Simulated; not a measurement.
# Si4N4O2, a composed functional: a self-consistent calculation at fixed positions

Program: an electronic-structure code (development build), plane waves with its own PAW datasets. The cell is a known structure type with other elements put in, at an estimated volume. It was generated, and needn't be a real material.

## Input

Lengths are in Å, energies in eV and positions fractional. Keys for the starting density, mixing and convergence are left out.

```yaml
crystal:
  lattice:
    - [4.495159, 2.773095, 0.0]
    - [4.495159, -2.773095, 0.0]
    - [0.0, 0.0, -4.9235]
  atoms:
    - { symbol: Si, position: [0.32, 0.03, 0.649] }
    - { symbol: Si, position: [0.68, 0.97, 0.149] }
    - { symbol: Si, position: [0.97, 0.68, 0.649] }
    - { symbol: Si, position: [0.03, 0.32, 0.149] }
    - { symbol: "N", position: [0.342, 0.062, 0.303] }
    - { symbol: "N", position: [0.658, 0.938, 0.803] }
    - { symbol: "N", position: [0.938, 0.658, 0.303] }
    - { symbol: "N", position: [0.062, 0.342, 0.803] }
    - { symbol: O, position: [0.268, 0.732, 0.77] }
    - { symbol: O, position: [0.732, 0.268, 0.27] }
kpoints:
  mp_grid: { grid: [4, 4, 4], shift: [0.5, 0.5, 0.5] }
magnetization:
  spin_polarized: false
scf:
  occupations: { method: fermi_dirac }
  lower_state_search: "off"
hamiltonian:
  pseudopotentials: { kind: paw }
  xc: { exchange: slater, correlation: pbe }
basis:
  ecutwfc: 420
```

## Result

- Free energy: -4952.1730 eV per cell, -495.2173 eV per atom (its zero depends on the PAW datasets)
- Energy extrapolated to zero smearing: -4952.1730 eV per cell
- Valence electrons: 48
- k-points at the start of the run: 12
- Spin: not polarised

Electrons near each atom are the smooth valence density's integral over a sphere (radii in Å: Si 1.40, N 1.02, O 0.95). The spheres may overlap, only waves up to 11 Å⁻¹ are summed, and the values aren't ionic charges.

| Atom | Electrons |
|---|---|
| Si 1 | 5.19 |
| Si 2 | 5.19 |
| Si 3 | 5.19 |
| Si 4 | 5.19 |
| N 5 | 5.19 |
| N 6 | 5.19 |
| N 7 | 5.19 |
| N 8 | 5.19 |
| O 9 | 5.65 |
| O 10 | 5.65 |

Long-wave Fourier components of the smooth valence density, as its integral over the cell times exp(-iG·r), in electrons:

| h k l | d, Å | Re | Im |
|---|---|---|---|
| 0 1 0 | 4.720 | 4.38 | 0.00 |
| 1 0 0 | 4.720 | 4.38 | 0.00 |
| 1 1 0 | 4.495 | -8.13 | 0.00 |
| 0 1 1 | 3.407 | -7.50 | -0.97 |
| 0 1 -1 | 3.407 | 7.50 | -0.97 |
| 1 0 1 | 3.407 | 7.50 | 0.97 |
| 1 0 -1 | 3.407 | -7.50 | 0.97 |
| 1 -1 0 | 2.773 | -11.3 | 0.00 |
| 1 2 0 | 2.636 | -8.59 | 0.00 |
| 2 1 0 | 2.636 | -8.59 | 0.00 |
| 0 0 2 | 2.462 | -17.0 | 7.40 |
| 1 -1 1 | 2.416 | -10.8 | 4.84 |
| 1 -1 -1 | 2.416 | 10.8 | 4.84 |
| 0 2 0 | 2.360 | -5.31 | 0.00 |

This state isn't known to be the ground state.
